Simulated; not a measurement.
# Pb2F2Br2, a composed functional: a self-consistent calculation at fixed positions

Program: an electronic-structure code (development build), plane waves with its own PAW datasets. The cell is a known structure type with other elements put in, at an estimated volume. It was generated, and needn't be a real material.

## Input

Lengths are in Å, energies in eV and positions fractional. Keys for the starting density, mixing and convergence are left out.

```yaml
crystal:
  lattice:
    - [4.186611, 0.0, 0.0]
    - [0.0, 4.186611, 0.0]
    - [0.0, 0.0, 7.380309]
  atoms:
    - { symbol: Pb, position: [0.0, 0.5, 0.208] }
    - { symbol: Pb, position: [0.5, 0.0, 0.792] }
    - { symbol: F, position: [0.0, 0.5, 0.65] }
    - { symbol: F, position: [0.5, 0.0, 0.35] }
    - { symbol: Br, position: [0.0, 0.0, 0.0] }
    - { symbol: Br, position: [0.5, 0.5, 0.0] }
kpoints:
  mp_grid: { grid: [4, 4, 3], shift: [0.0, 0.0, 0.0] }
magnetization:
  spin_polarized: false
scf:
  occupations: { method: fermi_dirac }
  lower_state_search: "off"
hamiltonian:
  pseudopotentials: { kind: paw }
  xc:
    exchange: { pbe: { weight: 1.0, kappa: 1.163, mu: 0.1873 } }
    correlation: lda
basis:
  ecutwfc: 420
```

## Result

- Free energy: -31154.9623 eV per cell, -5192.4937 eV per atom (its zero depends on the PAW datasets)
- Energy extrapolated to zero smearing: -31154.9623 eV per cell
- Valence electrons: 56
- k-points at the start of the run: 12
- Spin: not polarised

Electrons near each atom are the smooth valence density's integral over a sphere (radii in Å: Pb 1.40, F 0.96, Br 1.40). The spheres may overlap, only waves up to 11 Å⁻¹ are summed, and the values aren't ionic charges.

| Atom | Electrons |
|---|---|
| Pb 1 | 12.07 |
| Pb 2 | 12.07 |
| F 3 | 6.63 |
| F 4 | 6.63 |
| Br 5 | 6.59 |
| Br 6 | 6.59 |

Long-wave Fourier components of the smooth valence density, as its integral over the cell times exp(-iG·r), in electrons:

| h k l | d, Å | Re | Im |
|---|---|---|---|
| 0 0 1 | 7.380 | 10.2 | 0.00 |
| 0 0 2 | 3.690 | -11.2 | 0.00 |
| 0 1 1 | 3.642 | 0.00 | 7.18 |
| 0 1 -1 | 3.642 | 0.00 | -7.18 |
| 1 0 1 | 3.642 | 0.00 | -7.18 |
| 1 0 -1 | 3.642 | 0.00 | 7.18 |
| 1 1 0 | 2.960 | -20.1 | 0.00 |
| 1 -1 0 | 2.960 | -20.1 | 0.00 |
| 0 1 2 | 2.768 | 0.00 | 17.1 |
| 0 1 -2 | 2.768 | 0.00 | -17.1 |
| 1 0 2 | 2.768 | 0.00 | -17.1 |
| 1 0 -2 | 2.768 | 0.00 | 17.1 |
| 1 1 1 | 2.748 | 7.59 | 0.00 |
| 1 1 -1 | 2.748 | 7.59 | 0.00 |

This state isn't known to be the ground state.
